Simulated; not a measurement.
# Si2OEu2Pb2, PBE: a self-consistent calculation at fixed positions

Program: an electronic-structure code (development build), plane waves with its own PAW datasets. The cell is a known structure type with other elements put in, then strained and with its atoms displaced. It was generated, and needn't be a real material.

## Input

Lengths are in Å, energies in eV and positions fractional. Keys for the starting density, mixing and convergence are left out.

```yaml
crystal:
  lattice:
    - [2.749547, 4.717836, 0.000868]
    - [-2.718554, 4.699941, 0.017986]
    - [-0.023078, 0.014675, 7.307059]
  atoms:
    - { symbol: Si, position: [0.010079, 0.024731, 0.27042] }
    - { symbol: Si, position: [0.004971, 0.042726, 0.705149] }
    - { symbol: O, position: [0.020508, 0.981874, 0.493877] }
    - { symbol: Eu, position: [0.350074, 0.330152, 0.486647] }
    - { symbol: Eu, position: [0.654451, 0.69334, 0.484924] }
    - { symbol: Pb, position: [0.324735, 0.301466, 0.99778] }
    - { symbol: Pb, position: [0.691617, 0.646336, 0.02272] }
kpoints:
  mp_grid: { grid: [4, 4, 3], shift: [0.0, 0.0, 0.0] }
magnetization:
  spin_polarized: false
scf:
  occupations: { method: fermi_dirac }
  lower_state_search: "off"
hamiltonian:
  pseudopotentials: { kind: paw }
  xc: pbe
basis:
  ecutwfc: 420
```

## Result

- Free energy: -43169.1650 eV per cell, -6167.0236 eV per atom (its zero depends on the PAW datasets)
- Energy extrapolated to zero smearing: -43168.3987 eV per cell
- Valence electrons: 76
- k-points at the start of the run: 26
- Spin: not polarised

Electrons near each atom are the smooth valence density's integral over a sphere (radii in Å: Si 1.40, O 0.95, Eu 1.40, Pb 1.40). The spheres may overlap, only waves up to 11 Å⁻¹ are summed, and the values aren't ionic charges.

| Atom | Electrons |
|---|---|
| Si 1 | 3.87 |
| Si 2 | 4.18 |
| O 3 | 5.96 |
| Eu 4 | 14.86 |
| Eu 5 | 14.86 |
| Pb 6 | 11.96 |
| Pb 7 | 11.97 |

Long-wave Fourier components of the smooth valence density, as its integral over the cell times exp(-iG·r), in electrons:

| h k l | d, Å | Re | Im |
|---|---|---|---|
| 0 0 1 | 7.307 | -12.3 | -4.59 |
| 1 0 0 | 4.742 | -13.7 | -0.23 |
| 0 1 0 | 4.715 | -10.7 | -1.25 |
| 1 1 0 | 4.709 | -16.1 | -1.64 |
| 1 0 -1 | 3.984 | -1.11 | -0.64 |
| 0 1 1 | 3.975 | -2.97 | -1.18 |
| 1 0 1 | 3.972 | 1.73 | 2.20 |
| 1 1 1 | 3.965 | -6.56 | -0.52 |
| 1 1 -1 | 3.951 | -4.28 | -3.34 |
| 0 1 -1 | 3.949 | -6.18 | -3.89 |
| 0 0 2 | 3.654 | 41.1 | 1.66 |
| 1 0 -2 | 2.899 | -15.8 | 0.92 |
| 0 1 2 | 2.898 | -10.2 | -0.08 |
| 1 1 2 | 2.892 | -17.1 | -0.21 |

This state isn't known to be the ground state.
